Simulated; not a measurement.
# Sm2Ru2O2, a composed functional: a self-consistent calculation at fixed positions

Program: an electronic-structure code (development build), plane waves with its own PAW datasets. The cell is a known structure type with other elements put in, at an estimated volume. It was generated, and needn't be a real material.

## Input

Lengths are in Å, energies in eV and positions fractional. Keys for the starting density, mixing and convergence are left out.

```yaml
crystal:
  lattice:
    - [3.78759601, 0.0, 0.0]
    - [0.0, 3.78759601, 0.0]
    - [0.0, 0.0, 6.78131074]
  atoms:
    - { symbol: Sm, position: [0.25, 0.25, 0.18984], spin: 5.0 }
    - { symbol: Sm, position: [0.75, 0.75, 0.81016], spin: 5.0 }
    - { symbol: Ru, position: [0.25, 0.25, 0.6327], spin: 2.0 }
    - { symbol: Ru, position: [0.75, 0.75, 0.3673], spin: 2.0 }
    - { symbol: O, position: [0.75, 0.25, 0.0] }
    - { symbol: O, position: [0.25, 0.75, 0.0] }
kpoints:
  mp_grid: { grid: [5, 5, 3], shift: [0, 0, 0] }
magnetization:
  spin_polarized: true
scf:
  occupations: { method: gaussian, width: 0.0179 }
hamiltonian:
  pseudopotentials: { kind: paw }
  xc:
    exchange: pbe
    correlation: pbe
    exx: { coeff: 0.384, omega: 0.137 }
basis:
  ecutwfc: 420
```

## Result

- Free energy: -29393.5603 eV per cell, -4898.9267 eV per atom (its zero depends on the PAW datasets)
- Energy extrapolated to zero smearing: -29393.5603 eV per cell
- Valence electrons: 76
- k-points at the start of the run: 12
- Spin: collinear
- Total spin moment of the cell: about 14.0 μB

Electrons near each atom are the smooth valence density's integral over a sphere (radii in Å: Sm 1.40, Ru 1.40, O 0.95). The spheres may overlap, only waves up to 11 Å⁻¹ are summed, and the values aren't ionic charges. The spin moments are the program's own, from other spheres that don't overlap.

| Atom | Electrons | Spin moment, μB |
|---|---|---|
| Sm 1 | 13.81 | 4.90 |
| Sm 2 | 13.81 | 4.88 |
| Ru 3 | 14.96 | 1.55 |
| Ru 4 | 14.85 | 2.12 |
| O 5 | 5.78 | 0.02 |
| O 6 | 5.78 | 0.00 |

Long-wave Fourier components of the smooth valence density, as its integral over the cell times exp(-iG·r), in electrons:

| h k l | d, Å | Re | Im |
|---|---|---|---|
| 0 0 1 | 6.781 | 2.22 | 0.06 |
| 0 1 0 | 3.788 | -0.01 | -0.03 |
| 1 0 0 | 3.788 | -0.01 | -0.12 |
| 0 0 2 | 3.391 | -5.86 | -0.04 |
| 0 1 1 | 3.307 | -2.03 | 0.06 |
| 0 1 -1 | 3.307 | 2.02 | 0.05 |
| 1 0 1 | 3.307 | -1.97 | 0.05 |
| 1 0 -1 | 3.307 | 1.96 | 0.05 |
| 1 1 0 | 2.678 | -24.1 | 0.04 |
| 1 -1 0 | 2.678 | 24.1 | 0.04 |
| 0 1 2 | 2.526 | -25.9 | -0.02 |
| 0 1 -2 | 2.526 | 26.0 | -0.03 |
| 1 0 2 | 2.526 | -25.9 | 0.02 |
| 1 0 -2 | 2.526 | 25.9 | 0.04 |

This state isn't known to be the ground state. An open f shell has many self-consistent states, and a run often ends in a higher one.
